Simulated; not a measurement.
# Na2Fe2O4, r2SCAN +U: a self-consistent calculation at fixed positions

Program: an electronic-structure code (development build), plane waves with its own PAW datasets. The cell matches entry 1010644 of the Crystallography Open Database, at 1.034 times its volume per atom.

## Input

Lengths are in Å, energies in eV and positions fractional. Keys for the starting density, mixing and convergence are left out.

```yaml
crystal:
  lattice:
    - [10.4795005, 2.93874721, 0.0]
    - [9.65538827, 4.29257221, 2.60833391]
    - [10.4795005, 1.353825, 2.60833391]
  atoms:
    - { symbol: Na, position: [0.0, 0.0, 0.0] }
    - { symbol: Na, position: [0.5, 0.5, 0.5] }
    - { symbol: Fe, position: [0.25, 0.25, 0.25], spin: 4.0 }
    - { symbol: Fe, position: [0.75, 0.75, 0.75], spin: -4.0 }
    - { symbol: O, position: [0.111, 0.111, 0.111] }
    - { symbol: O, position: [0.611, 0.611, 0.611] }
    - { symbol: O, position: [0.389, 0.389, 0.389] }
    - { symbol: O, position: [0.889, 0.889, 0.889] }
kpoints:
  mp_grid: { grid: [7, 7, 7], shift: [0.0, 0.0, 0.0] }
magnetization:
  spin_polarized: true
scf:
  occupations: { method: fermi_dirac }
hamiltonian:
  pseudopotentials: { kind: paw }
  xc: r2scan
  hubbard:
    projectors: all-electron-ortho-atomic
    sites: [{ species: Fe, l: d, u_eff: 6.25 }]
basis:
  ecutwfc: 500
```

## Result

- Free energy: -14221.5681 eV per cell, -1777.6960 eV per atom (its zero depends on the PAW datasets)
- Energy extrapolated to zero smearing: -14221.5681 eV per cell
- Valence electrons: 74
- k-points at the start of the run: 44
- Spin: collinear
- Total spin moment of the cell: about 0.0 μB

Electrons near each atom are the smooth valence density's integral over a sphere (radii in Å: Na 1.40, Fe 1.40, O 0.95). The spheres may overlap, only waves up to 11 Å⁻¹ are summed, and the values aren't ionic charges. The spin moments are the program's own, from other spheres that don't overlap.

| Atom | Electrons | Spin moment, μB |
|---|---|---|
| Na 1 | 8.36 | 0.00 |
| Na 2 | 8.36 | 0.00 |
| Fe 3 | 16.09 | 4.07 |
| Fe 4 | 16.09 | -4.07 |
| O 5 | 5.83 | -0.25 |
| O 6 | 5.83 | 0.25 |
| O 7 | 5.83 | -0.25 |
| O 8 | 5.83 | 0.25 |

Long-wave Fourier components of the smooth valence density, as its integral over the cell times exp(-iG·r), in electrons:

| h k l | d, Å | Re | Im |
|---|---|---|---|
| 2 2 2 | 5.370 | -23.2 | 0.00 |
| 4 4 4 | 2.685 | 25.0 | 0.00 |
| 1 1 0 | 2.608 | -4.97 | 0.00 |
| 0 1 1 | 2.608 | -4.97 | 0.00 |
| 1 0 1 | 2.608 | -4.97 | 0.00 |
| 1 1 2 | 2.511 | 17.2 | 0.00 |
| 2 1 1 | 2.511 | 17.2 | 0.00 |
| 1 2 1 | 2.511 | 17.2 | 0.00 |
| 3 3 2 | 2.210 | 40.3 | 0.00 |
| 3 2 3 | 2.210 | 40.3 | 0.00 |
| 2 3 3 | 2.210 | 40.3 | 0.00 |
| 3 3 4 | 2.044 | 3.53 | 0.00 |
| 4 3 3 | 2.044 | 3.53 | 0.00 |
| 3 4 3 | 2.044 | 3.53 | 0.00 |

This state isn't known to be the ground state.
